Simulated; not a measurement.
# O8Fe4PdSr, a composed functional: a self-consistent calculation at fixed positions

Program: an electronic-structure code (development build), plane waves with its own PAW datasets. The cell is a known structure type with other elements put in, at an estimated volume. It was generated, and needn't be a real material.

## Input

Lengths are in Å, energies in eV and positions fractional. Keys for the starting density, mixing and convergence are left out.

```yaml
crystal:
  lattice:
    - [5.19949167, 0.0, 0.0]
    - [-2.59974533, 4.50289322, 0.0]
    - [0.0, 0.0, 7.72863814]
  atoms:
    - { symbol: O, position: [0.3333, 0.6667, 0.0] }
    - { symbol: O, position: [0.6667, 0.3333, 0.0] }
    - { symbol: O, position: [0.346, 0.0, 0.28] }
    - { symbol: O, position: [0.0, 0.346, 0.28] }
    - { symbol: O, position: [0.654, 0.654, 0.28] }
    - { symbol: O, position: [0.0, 0.654, 0.72] }
    - { symbol: O, position: [0.654, 0.0, 0.72] }
    - { symbol: O, position: [0.346, 0.346, 0.72] }
    - { symbol: Fe, position: [0.3333, 0.6667, 0.225] }
    - { symbol: Fe, position: [0.3333, 0.6667, 0.775] }
    - { symbol: Fe, position: [0.6667, 0.3333, 0.775] }
    - { symbol: Fe, position: [0.6667, 0.3333, 0.225] }
    - { symbol: Pd, position: [0.0, 0.0, 0.0] }
    - { symbol: Sr, position: [0.0, 0.0, 0.5] }
kpoints:
  mp_grid: { grid: [4, 4, 3], shift: [0.0, 0.0, 0.5] }
magnetization:
  spin_polarized: false
scf:
  occupations: { method: fermi_dirac, width: 0.0182 }
  lower_state_search: "off"
hamiltonian:
  pseudopotentials: { kind: paw }
  xc: { exchange: { slater: 0.87, rpw86: 0.13 }, correlation: pbe }
basis:
  ecutwfc: 420
```

## Result

- Free energy: -32274.2971 eV per cell, -2305.3069 eV per atom (its zero depends on the PAW datasets)
- Energy extrapolated to zero smearing: -32274.2814 eV per cell
- Valence electrons: 140
- k-points at the start of the run: 17
- Spin: not polarised

Electrons near each atom are the smooth valence density's integral over a sphere (radii in Å: O 0.95, Fe 1.40, Pd 1.40, Sr 1.40). The spheres may overlap, only waves up to 11 Å⁻¹ are summed, and the values aren't ionic charges.

| Atom | Electrons |
|---|---|
| O 1 | 5.63 |
| O 2 | 5.63 |
| O 3 | 5.69 |
| O 4 | 5.69 |
| O 5 | 5.69 |
| O 6 | 5.69 |
| O 7 | 5.69 |
| O 8 | 5.69 |
| Fe 9 | 17.70 |
| Fe 10 | 17.70 |
| Fe 11 | 17.70 |
| Fe 12 | 17.70 |
| Pd 13 | 16.80 |
| Sr 14 | 8.12 |

Long-wave Fourier components of the smooth valence density, as its integral over the cell times exp(-iG·r), in electrons:

| h k l | d, Å | Re | Im |
|---|---|---|---|
| 0 0 1 | 7.729 | 22.7 | 0.00 |
| 0 1 0 | 4.503 | -12.1 | 0.00 |
| 1 0 0 | 4.503 | -12.1 | 0.00 |
| 1 -1 0 | 4.503 | -12.1 | 0.00 |
| 0 1 1 | 3.891 | -1.03 | 0.00 |
| 0 1 -1 | 3.891 | -1.03 | 0.00 |
| 1 0 1 | 3.891 | -1.03 | 0.00 |
| 1 0 -1 | 3.891 | -1.03 | 0.00 |
| 1 -1 1 | 3.891 | -1.04 | 0.00 |
| 1 -1 -1 | 3.891 | -1.04 | 0.00 |
| 0 0 2 | 3.864 | -46.6 | 0.00 |
| 0 1 2 | 2.933 | 33.9 | 0.00 |
| 0 1 -2 | 2.933 | 33.9 | 0.00 |
| 1 0 2 | 2.933 | 33.9 | 0.00 |

This state isn't known to be the ground state.
